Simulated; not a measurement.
# O9C3Ca2Na2, RPBE: a self-consistent calculation at fixed positions

Program: an electronic-structure code (development build), plane waves with its own PAW datasets. The cell is strained, with displaced atoms. It was generated, and needn't be a real material.

## Input

Lengths are in Å, energies in eV and positions fractional. Keys for the starting density, mixing and convergence are left out.

```yaml
crystal:
  lattice:
    - [-5.000936, 0.021252, -0.01105]
    - [0.031574, -5.542696, 3.579297]
    - [-0.015735, 5.538686, 3.57307]
  atoms:
    - { symbol: O, position: [0.529088, 0.893212, 0.273181] }
    - { symbol: O, position: [0.478966, 0.272157, 0.872703] }
    - { symbol: O, position: [0.271867, 0.875385, 0.571261] }
    - { symbol: O, position: [0.719464, 0.599889, 0.873828] }
    - { symbol: O, position: [0.715196, 0.891423, 0.569282] }
    - { symbol: O, position: [0.292414, 0.561031, 0.871992] }
    - { symbol: C, position: [0.504522, 0.870166, 0.462804] }
    - { symbol: C, position: [0.550741, 0.490565, 0.884944] }
    - { symbol: O, position: [0.982712, 0.023803, 0.034624] }
    - { symbol: O, position: [0.993532, 0.226839, 0.427881] }
    - { symbol: O, position: [0.985367, 0.410493, 0.206164] }
    - { symbol: C, position: [0.984726, 0.237775, 0.244699] }
    - { symbol: Ca, position: [0.005543, 0.220562, 0.78606] }
    - { symbol: Ca, position: [0.002702, 0.796614, 0.226343] }
    - { symbol: Na, position: [0.494043, 0.928341, 0.918122] }
    - { symbol: Na, position: [0.995609, 0.624881, 0.621144] }
kpoints:
  mp_grid: { grid: [4, 3, 3], shift: [0.5, 0.0, 0.0] }
magnetization:
  spin_polarized: false
scf:
  occupations: { method: fermi_dirac }
  lower_state_search: "off"
hamiltonian:
  pseudopotentials: { kind: paw }
  xc: rpbe
basis:
  ecutwfc: 420
```

## Result

- Free energy: -12507.3939 eV per cell, -781.7121 eV per atom (its zero depends on the PAW datasets)
- Energy extrapolated to zero smearing: -12507.3939 eV per cell
- Valence electrons: 104
- k-points at the start of the run: 18
- Spin: not polarised

Electrons near each atom are the smooth valence density's integral over a sphere (radii in Å: O 0.95, C 1.06, Ca 1.40, Na 1.40). The spheres may overlap, only waves up to 11 Å⁻¹ are summed, and the values aren't ionic charges.

| Atom | Electrons |
|---|---|
| O 1 | 5.91 |
| O 2 | 5.75 |
| O 3 | 5.90 |
| O 4 | 6.24 |
| O 5 | 6.06 |
| O 6 | 5.87 |
| C 7 | 5.78 |
| C 8 | 5.90 |
| O 9 | 5.74 |
| O 10 | 6.03 |
| O 11 | 5.99 |
| C 12 | 5.62 |
| Ca 13 | 8.45 |
| Ca 14 | 8.47 |
| Na 15 | 8.36 |
| Na 16 | 8.45 |

Long-wave Fourier components of the smooth valence density, as the integral over the cell of the density times exp(-iG·r), in electrons:

| h k l | d, Å | Re | Im |
|---|---|---|---|
| 0 1 0 | 6.012 | 8.66 | 9.42 |
| 0 0 1 | 6.006 | 6.54 | 9.92 |
| 0 1 -1 | 5.540 | -7.61 | 1.12 |
| 1 0 0 | 5.001 | 13.6 | 2.26 |
| 1 -1 0 | 3.861 | -7.58 | 12.0 |
| 1 0 1 | 3.845 | -7.35 | -11.5 |
| 1 0 -1 | 3.841 | -11.5 | 11.5 |
| 1 1 0 | 3.829 | -9.95 | -10.4 |
| 1 -1 1 | 3.728 | 13.2 | 1.20 |
| 1 1 -1 | 3.697 | 9.46 | 0.86 |
| 0 1 1 | 3.576 | -3.43 | -14.8 |
| 0 2 -1 | 3.283 | -4.42 | -8.73 |
| 0 1 -2 | 3.280 | -1.67 | 8.95 |
| 0 2 0 | 3.006 | -1.70 | 10.3 |

This state isn't known to be the ground state.
